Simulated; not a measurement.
# CuOH2F, r2SCAN: a self-consistent calculation at fixed positions

Program: an electronic-structure code (development build), plane waves with its own PAW datasets. The system is an isolated atom, molecule or cluster in a periodic box.

## Input

Lengths are in Å, energies in eV and positions fractional. Keys for the starting density, mixing and convergence are left out.

```yaml
crystal:
  lattice:
    - [12.852744, 0.0, 0.0]
    - [0.0, 12.852744, 0.0]
    - [0.0, 0.0, 12.852744]
  atoms:
    - { symbol: Cu, position: [0.5, 0.5, 0.5] }
    - { symbol: O, position: [0.628328289, 0.5, 0.589025251] }
    - { symbol: H, position: [0.631119694, 0.5, 0.664443878] }
    - { symbol: H, position: [0.699948578, 0.5, 0.565228287] }
    - { symbol: F, position: [0.375659855, 0.5, 0.586258554] }
kpoints:
  mp_grid: { grid: [1, 1, 1], shift: [0.0, 0.0, 0.0] }
magnetization:
  spin_polarized: false
scf:
  occupations: { method: gaussian, width: 0.045 }
  lower_state_search: "off"
hamiltonian:
  pseudopotentials: { kind: paw }
  xc: r2scan
basis:
  ecutwfc: 500
```

## Result

- Free energy: -8038.4114 eV per cell, -1607.6823 eV per atom (its zero depends on the PAW datasets)
- Energy extrapolated to zero smearing: -8038.4114 eV per cell
- Valence electrons: 34
- k-points at the start of the run: 1
- Spin: not polarised

Electrons near each atom are the smooth valence density's integral over a sphere (radii in Å: Cu 1.40, O 0.95, H 0.66, F 0.96). The spheres may overlap, only waves up to 11 Å⁻¹ are summed, and the values aren't ionic charges.

| Atom | Electrons |
|---|---|
| Cu 1 | 18.31 |
| O 2 | 6.02 |
| H 3 | 1.02 |
| H 4 | 1.04 |
| F 5 | 6.65 |

Long-wave Fourier components of the smooth valence density, as its integral over the cell times exp(-iG·r), in electrons:

| h k l | d, Å | Re | Im |
|---|---|---|---|
| 0 0 1 | 12.853 | -31.0 | 8.03 |
| 0 1 0 | 12.853 | -33.4 | 0.00 |
| 1 0 0 | 12.853 | -28.7 | 0.44 |
| 0 1 1 | 9.088 | 30.5 | -7.86 |
| 0 1 -1 | 9.088 | 30.5 | 7.86 |
| 1 0 1 | 9.088 | 26.2 | -5.61 |
| 1 0 -1 | 9.088 | 27.0 | 5.20 |
| 1 1 0 | 9.088 | 28.2 | -0.42 |
| 1 -1 0 | 9.088 | 28.2 | -0.42 |
| 1 1 1 | 7.420 | -25.8 | 5.49 |
| 1 1 -1 | 7.420 | -26.5 | -5.11 |
| 1 -1 1 | 7.420 | -25.8 | 5.49 |
| 1 -1 -1 | 7.420 | -26.5 | -5.11 |
| 0 0 2 | 6.426 | 23.6 | -12.6 |

This state isn't known to be the ground state.
